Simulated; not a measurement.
# Sb2Ho5Fe, a composed functional: a self-consistent calculation at fixed positions

Program: an electronic-structure code (development build), plane waves with its own PAW datasets. The cell is a crystal's, with a point defect. It was generated, and needn't be a real material.

## Input

Lengths are in Å, energies in eV and positions fractional. Keys for the starting density, mixing and convergence are left out.

```yaml
crystal:
  lattice:
    - [8.098592, 0.061038, 0.014644]
    - [-3.996436, 6.912616, -0.050544]
    - [0.007534, -0.025675, 4.136033]
  atoms:
    - { symbol: Sb, position: [0.341881, 0.652951, 0.996184] }
    - { symbol: Sb, position: [0.650567, 0.312591, 0.990361] }
    - { symbol: Ho, position: [0.255064, 0.016311, 0.997638] }
    - { symbol: Ho, position: [0.744768, 0.751787, 0.976592] }
    - { symbol: Ho, position: [0.585184, 0.979835, 0.503814] }
    - { symbol: Ho, position: [0.404871, 0.411416, 0.533774] }
    - { symbol: Ho, position: [0.989542, 0.580296, 0.520107] }
    - { symbol: Fe, position: [0.989251, 0.989536, 0.500802] }
kpoints:
  mp_grid: { grid: [3, 3, 4], shift: [0.0, 0.5, 0.0] }
magnetization:
  spin_polarized: false
scf:
  occupations: { method: fermi_dirac }
  lower_state_search: "off"
hamiltonian:
  pseudopotentials: { kind: paw }
  xc: { exchange: { rpbe: 0.68, slater: 0.32 }, correlation: vwn5 }
basis:
  ecutwfc: 420
```

## Result

- Free energy: -73993.4788 eV per cell, -9249.1848 eV per atom (its zero depends on the PAW datasets)
- Energy extrapolated to zero smearing: -73991.7886 eV per cell
- Valence electrons: 151
- k-points at the start of the run: 19
- Spin: not polarised

Electrons near each atom are the smooth valence density's integral over a sphere (radii in Å: Sb 1.40, Ho 1.40, Fe 1.40). The spheres may overlap, only waves up to 11 Å⁻¹ are summed, and the values aren't ionic charges.

| Atom | Electrons |
|---|---|
| Sb 1 | 13.39 |
| Sb 2 | 13.36 |
| Ho 3 | 19.05 |
| Ho 4 | 19.09 |
| Ho 5 | 19.00 |
| Ho 6 | 19.02 |
| Ho 7 | 18.92 |
| Fe 8 | 15.40 |

Long-wave Fourier components of the smooth valence density, as its integral over the cell times exp(-iG·r), in electrons:

| h k l | d, Å | Re | Im |
|---|---|---|---|
| 1 0 0 | 7.042 | -14.6 | 0.91 |
| 1 -1 0 | 6.949 | 11.3 | -14.9 |
| 0 1 0 | 6.942 | 7.37 | 18.2 |
| 0 0 1 | 4.136 | -6.81 | 9.54 |
| 2 -1 0 | 4.049 | -2.11 | -19.1 |
| 1 1 0 | 4.045 | -6.03 | 16.3 |
| 1 -2 0 | 3.992 | 20.8 | -3.67 |
| 0 1 -1 | 3.573 | 4.61 | 14.1 |
| 1 0 -1 | 3.571 | -14.0 | -0.10 |
| 1 -1 1 | 3.569 | 5.04 | -12.1 |
| 1 0 1 | 3.561 | -15.6 | -3.25 |
| 1 -1 -1 | 3.539 | 2.82 | -18.4 |
| 0 1 1 | 3.534 | 2.38 | 5.87 |
| 2 0 0 | 3.521 | 2.85 | 4.09 |

This state isn't known to be the ground state.
